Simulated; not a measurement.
# O4Ni2Na2, PBE +U: a self-consistent calculation at fixed positions

Program: an electronic-structure code (development build), plane waves with its own PAW datasets. The cell is strained, with displaced atoms. It was generated, and needn't be a real material.

## Input

Lengths are in Å, energies in eV and positions fractional. Keys for the starting density, mixing and convergence are left out.

```yaml
crystal:
  lattice:
    - [2.654636, 4.304633, 0.00656]
    - [2.669846, -1.444326, 0.002985]
    - [-0.711435, -1.438632, -5.213803]
  atoms:
    - { symbol: O, position: [0.240896, 0.527818, 0.205791] }
    - { symbol: O, position: [0.751638, 0.068664, 0.196435] }
    - { symbol: O, position: [0.263767, 0.979908, 0.815864] }
    - { symbol: O, position: [0.758131, 0.466787, 0.794295] }
    - { symbol: Ni, position: [0.001579, 0.98369, 0.99532], spin: 2.0 }
    - { symbol: Ni, position: [0.497982, 0.530689, 0.013913], spin: 2.0 }
    - { symbol: Na, position: [0.480063, 0.983329, 0.50321] }
    - { symbol: Na, position: [0.015678, 0.465513, 0.486846] }
kpoints:
  mp_grid: { grid: [4, 6, 4], shift: [0.5, 0.5, 0.0] }
magnetization:
  spin_polarized: true
scf:
  occupations: { method: fermi_dirac }
hamiltonian:
  pseudopotentials: { kind: paw }
  xc: pbe
  hubbard:
    projectors: all-electron-ortho-atomic
    sites:
      - { species: Ni, l: d, u_eff: 6.04 }
      - { species: O, l: p, u_eff: 1.55 }
    v: [{ species: [Ni, O], l: [d, p], v: 0.87, r_cut: 2.234 }]
basis:
  ecutwfc: 420
```

## Result

- Free energy: -16915.0033 eV per cell, -2114.3754 eV per atom (its zero depends on the PAW datasets)
- Energy extrapolated to zero smearing: -16915.0026 eV per cell
- Valence electrons: 78
- k-points at the start of the run: 48
- Spin: collinear
- Total spin moment of the cell: about 2.0 μB

Electrons near each atom are the smooth valence density's integral over a sphere (radii in Å: O 0.95, Ni 1.38, Na 1.40). The spheres may overlap, only waves up to 11 Å⁻¹ are summed, and the values aren't ionic charges. The spin moments are the program's own, from other spheres that don't overlap.

| Atom | Electrons | Spin moment, μB |
|---|---|---|
| O 1 | 5.71 | 0.02 |
| O 2 | 5.68 | -0.03 |
| O 3 | 5.71 | -0.01 |
| O 4 | 5.64 | -0.02 |
| Ni 5 | 18.27 | 0.96 |
| Ni 6 | 18.23 | 0.97 |
| Na 7 | 8.60 | 0.00 |
| Na 8 | 8.65 | 0.00 |

Long-wave Fourier components of the smooth valence density, as its integral over the cell times exp(-iG·r), in electrons:

| h k l | d, Å | Re | Im |
|---|---|---|---|
| 0 0 1 | 5.212 | 23.3 | -1.58 |
| 1 0 0 | 4.824 | 0.20 | -2.06 |
| 1 0 -1 | 4.215 | 0.47 | 0.45 |
| 1 0 1 | 3.112 | -0.31 | 1.32 |
| 0 1 0 | 3.029 | 0.00 | 1.75 |
| 0 1 1 | 2.651 | 0.19 | 6.34 |
| 1 0 -2 | 2.642 | -1.37 | -6.01 |
| 1 1 0 | 2.641 | 15.5 | -3.64 |
| 0 0 2 | 2.606 | 24.2 | -0.20 |
| 0 1 -1 | 2.588 | 1.27 | 1.64 |
| 1 1 -1 | 2.498 | 22.9 | 2.27 |
| 1 -1 0 | 2.496 | 7.74 | 2.69 |
| 2 0 -1 | 2.487 | 8.84 | 0.92 |
| 1 -1 -1 | 2.423 | 19.8 | -1.31 |

This state isn't known to be the ground state.
